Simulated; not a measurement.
# Al8GdAg3, r2SCAN: a self-consistent calculation at fixed positions

Program: an electronic-structure code (development build), plane waves with its own PAW datasets. The cell is a crystal's, with a point defect. It was generated, and needn't be a real material.

## Input

Lengths are in Å, energies in eV and positions fractional. Keys for the starting density, mixing and convergence are left out.

```yaml
crystal:
  lattice:
    - [0.007027, -0.021906, 5.329534]
    - [4.758981, -4.708344, 2.68998]
    - [4.731538, 4.687928, -2.677733]
  atoms:
    - { symbol: Al, position: [0.513819, 0.799528, 0.806346] }
    - { symbol: Al, position: [0.285138, 0.216425, 0.778171] }
    - { symbol: Al, position: [0.495376, 0.23092, 0.214643] }
    - { symbol: Al, position: [0.715719, 0.791105, 0.217028] }
    - { symbol: Al, position: [0.006428, 0.328895, 0.332034] }
    - { symbol: Al, position: [0.353144, 0.662504, 0.340896] }
    - { symbol: Al, position: [0.997426, 0.679174, 0.65541] }
    - { symbol: Al, position: [0.615435, 0.347693, 0.637246] }
    - { symbol: Gd, position: [0.003799, 0.964493, 0.007492] }
    - { symbol: Ag, position: [0.486033, 0.010852, 0.490123] }
    - { symbol: Ag, position: [0.504615, 0.519922, 0.013721] }
    - { symbol: Ag, position: [0.972137, 0.982643, 0.502194] }
kpoints:
  mp_grid: { grid: [4, 3, 3], shift: [0.0, 0.0, 0.0] }
magnetization:
  spin_polarized: false
scf:
  occupations: { method: tetrahedron }
hamiltonian:
  pseudopotentials: { kind: paw }
  xc: r2scan
basis:
  ecutwfc: 500
```

## Result

- Free energy: -36473.5409 eV per cell, -3039.4617 eV per atom (its zero depends on the PAW datasets)
- Valence electrons: 99
- k-points at the start of the run: 19
- Spin: not polarised

Electrons near each atom are the smooth valence density's integral over a sphere (radii in Å: Al 1.40, Gd 1.40, Ag 1.40). The spheres may overlap, only waves up to 11 Å⁻¹ are summed, and the values aren't ionic charges.

| Atom | Electrons |
|---|---|
| Al 1 | 2.01 |
| Al 2 | 1.92 |
| Al 3 | 2.00 |
| Al 4 | 2.11 |
| Al 5 | 1.89 |
| Al 6 | 1.94 |
| Al 7 | 1.95 |
| Al 8 | 1.87 |
| Gd 9 | 15.87 |
| Ag 10 | 18.38 |
| Ag 11 | 18.20 |
| Ag 12 | 18.38 |

Long-wave Fourier components of the smooth valence density, as its integral over the cell times exp(-iG·r), in electrons:

| h k l | d, Å | Re | Im |
|---|---|---|---|
| 0 1 0 | 6.684 | 30.3 | 6.43 |
| 0 0 1 | 6.655 | -4.34 | -3.42 |
| 0 1 1 | 4.745 | -31.7 | 4.95 |
| 0 1 -1 | 4.687 | -31.7 | 4.44 |
| 1 1 0 | 4.652 | 26.3 | 4.94 |
| 1 1 -1 | 4.649 | 27.9 | -2.99 |
| 1 0 -1 | 4.642 | -3.72 | -2.95 |
| 1 0 0 | 4.617 | -4.68 | 1.36 |
| 0 2 0 | 3.342 | 46.1 | 3.15 |
| 1 2 0 | 3.328 | -4.18 | 14.1 |
| 0 0 2 | 3.327 | 48.1 | -2.08 |
| 1 2 -1 | 3.317 | -2.36 | 0.96 |
| 1 0 -2 | 3.314 | -2.63 | 2.32 |
| 1 1 1 | 3.309 | 23.9 | -4.41 |

This state isn't known to be the ground state.
